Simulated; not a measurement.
# CdSnNaCl4, a composed functional: a self-consistent calculation at fixed positions

Program: an electronic-structure code (development build), plane waves with its own PAW datasets. The cell is a crystal's, with a point defect. It was generated, and needn't be a real material.

## Input

Lengths are in Å, energies in eV and positions fractional. Keys for the starting density, mixing and convergence are left out.

```yaml
crystal:
  lattice:
    - [4.79886, 4.875845, -0.003744]
    - [4.788708, -4.865843, -0.004115]
    - [4.805077, 0.004825, -4.83971]
  atoms:
    - { symbol: Cd, position: [0.005021, 0.993726, 0.498122] }
    - { symbol: Sn, position: [0.263448, 0.759618, 0.991265] }
    - { symbol: Na, position: [0.53086, 0.454411, 0.499851] }
    - { symbol: Cl, position: [0.617401, 0.84227, 0.983726] }
    - { symbol: Cl, position: [0.145824, 0.390474, 0.030212] }
    - { symbol: Cl, position: [0.334488, 0.08409, 0.564255] }
    - { symbol: Cl, position: [0.926373, 0.66755, 0.427769] }
kpoints:
  mp_grid: { grid: [3, 3, 4], shift: [0.0, 0.0, 0.5] }
magnetization:
  spin_polarized: false
scf:
  occupations: { method: cold, width: 0.043 }
  lower_state_search: "off"
hamiltonian:
  pseudopotentials: { kind: paw }
  xc: { exchange: r2scan, correlation: pbe }
total_charge: -1
basis:
  ecutwfc: 500
```

## Result

- Free energy: -20129.0381 eV per cell, -2875.5769 eV per atom (its zero depends on the PAW datasets)
- Energy extrapolated to zero smearing: -20129.0381 eV per cell
- Valence electrons: 72
- k-points at the start of the run: 18
- Spin: not polarised

Electrons near each atom are the smooth valence density's integral over a sphere (radii in Å: Cd 1.40, Sn 1.40, Na 1.40, Cl 1.28). The spheres may overlap, only waves up to 11 Å⁻¹ are summed, and the values aren't ionic charges.

| Atom | Electrons |
|---|---|
| Cd 1 | 18.85 |
| Sn 2 | 12.39 |
| Na 3 | 8.23 |
| Cl 4 | 6.35 |
| Cl 5 | 6.33 |
| Cl 6 | 6.38 |
| Cl 7 | 6.36 |

Long-wave Fourier components of the smooth valence density, as its integral over the cell times exp(-iG·r), in electrons:

| h k l | d, Å | Re | Im |
|---|---|---|---|
| 1 0 1 | 5.590 | -11.2 | -15.6 |
| 0 1 1 | 5.583 | -11.1 | 16.6 |
| 1 0 0 | 5.579 | 10.4 | -13.6 |
| 0 1 0 | 5.571 | 11.6 | 13.2 |
| 1 -1 0 | 4.871 | 13.5 | -4.52 |
| 0 0 1 | 4.836 | -12.8 | -0.34 |
| 1 1 1 | 4.794 | -13.0 | -1.87 |
| 1 -1 -1 | 3.432 | -28.9 | 20.9 |
| 1 -1 1 | 3.432 | -28.6 | 19.8 |
| 2 0 1 | 3.420 | -31.4 | -11.7 |
| 0 2 1 | 3.413 | -29.9 | 11.3 |
| 1 1 2 | 3.410 | 15.4 | 1.27 |
| 1 1 0 | 3.399 | 15.2 | -0.38 |
| 2 -1 1 | 2.933 | -7.56 | 3.55 |

This state isn't known to be the ground state.
